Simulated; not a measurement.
# P7AlBa6, PBE: a self-consistent calculation at fixed positions

Program: an electronic-structure code (development build), plane waves with its own PAW datasets. The cell is a crystal's, with a point defect. It was generated, and needn't be a real material.

## Input

Lengths are in Å, energies in eV and positions fractional. Keys for the starting density, mixing and convergence are left out.

```yaml
crystal:
  lattice:
    - [-7.402615, 0.013286, 3.022796]
    - [-0.010978, 0.016063, 6.019082]
    - [-0.011941, 9.007634, 3.033356]
  atoms:
    - { symbol: P, position: [0.328328, 0.446802, 0.845025] }
    - { symbol: P, position: [0.692847, 0.597104, 0.155505] }
    - { symbol: P, position: [0.212847, 0.009757, 0.367024] }
    - { symbol: P, position: [0.811021, 0.543622, 0.6677] }
    - { symbol: P, position: [0.850638, 0.823694, 0.999618] }
    - { symbol: P, position: [0.13145, 0.681823, 0.97387] }
    - { symbol: P, position: [0.653387, 0.884749, 0.494702] }
    - { symbol: Al, position: [0.340054, 0.094199, 0.482993] }
    - { symbol: Ba, position: [0.472997, 0.21116, 0.13215] }
    - { symbol: Ba, position: [0.50078, 0.873068, 0.804339] }
    - { symbol: Ba, position: [0.998897, 0.91155, 0.655804] }
    - { symbol: Ba, position: [0.008611, 0.59437, 0.334009] }
    - { symbol: Ba, position: [0.029945, 0.243629, 0.015942] }
    - { symbol: Ba, position: [0.485168, 0.517355, 0.51164] }
kpoints:
  mp_grid: { grid: [3, 4, 2], shift: [0.0, 0.0, 0.0] }
magnetization:
  spin_polarized: false
scf:
  occupations: { method: fermi_dirac }
  lower_state_search: "off"
hamiltonian:
  pseudopotentials: { kind: paw }
  xc: pbe
basis:
  ecutwfc: 420
```

## Result

- Free energy: -41533.3501 eV per cell, -2966.6679 eV per atom (its zero depends on the PAW datasets)
- Energy extrapolated to zero smearing: -41533.2855 eV per cell
- Valence electrons: 98
- k-points at the start of the run: 14
- Spin: not polarised

Electrons near each atom are the smooth valence density's integral over a sphere (radii in Å: P 1.39, Al 1.40, Ba 1.40). The spheres may overlap, only waves up to 11 Å⁻¹ are summed, and the values aren't ionic charges.

| Atom | Electrons |
|---|---|
| P 1 | 4.67 |
| P 2 | 4.44 |
| P 3 | 4.90 |
| P 4 | 4.56 |
| P 5 | 4.79 |
| P 6 | 4.94 |
| P 7 | 4.74 |
| Al 8 | 2.90 |
| Ba 9 | 7.45 |
| Ba 10 | 7.45 |
| Ba 11 | 7.44 |
| Ba 12 | 7.42 |
| Ba 13 | 7.43 |
| Ba 14 | 7.47 |

Long-wave Fourier components of the smooth valence density, as its integral over the cell times exp(-iG·r), in electrons:

| h k l | d, Å | Re | Im |
|---|---|---|---|
| 0 0 1 | 8.999 | 1.17 | 2.16 |
| 1 0 0 | 7.397 | 0.72 | -2.07 |
| 1 0 1 | 5.718 | 3.22 | -3.70 |
| 1 0 -1 | 5.710 | 5.39 | 0.58 |
| 1 1 1 | 5.340 | -4.01 | 9.38 |
| 0 1 1 | 5.326 | -8.07 | -3.31 |
| 1 1 0 | 5.324 | -9.04 | 2.38 |
| 0 1 0 | 5.313 | -2.10 | 9.41 |
| 0 0 2 | 4.500 | 7.96 | -2.40 |
| 1 1 2 | 4.098 | 5.62 | -4.10 |
| 0 1 2 | 4.090 | -7.05 | -5.03 |
| 1 1 -1 | 4.076 | -6.25 | -3.30 |
| 0 1 -1 | 4.072 | 7.29 | -11.1 |
| 1 0 2 | 3.847 | 10.6 | 0.14 |

This state isn't known to be the ground state.
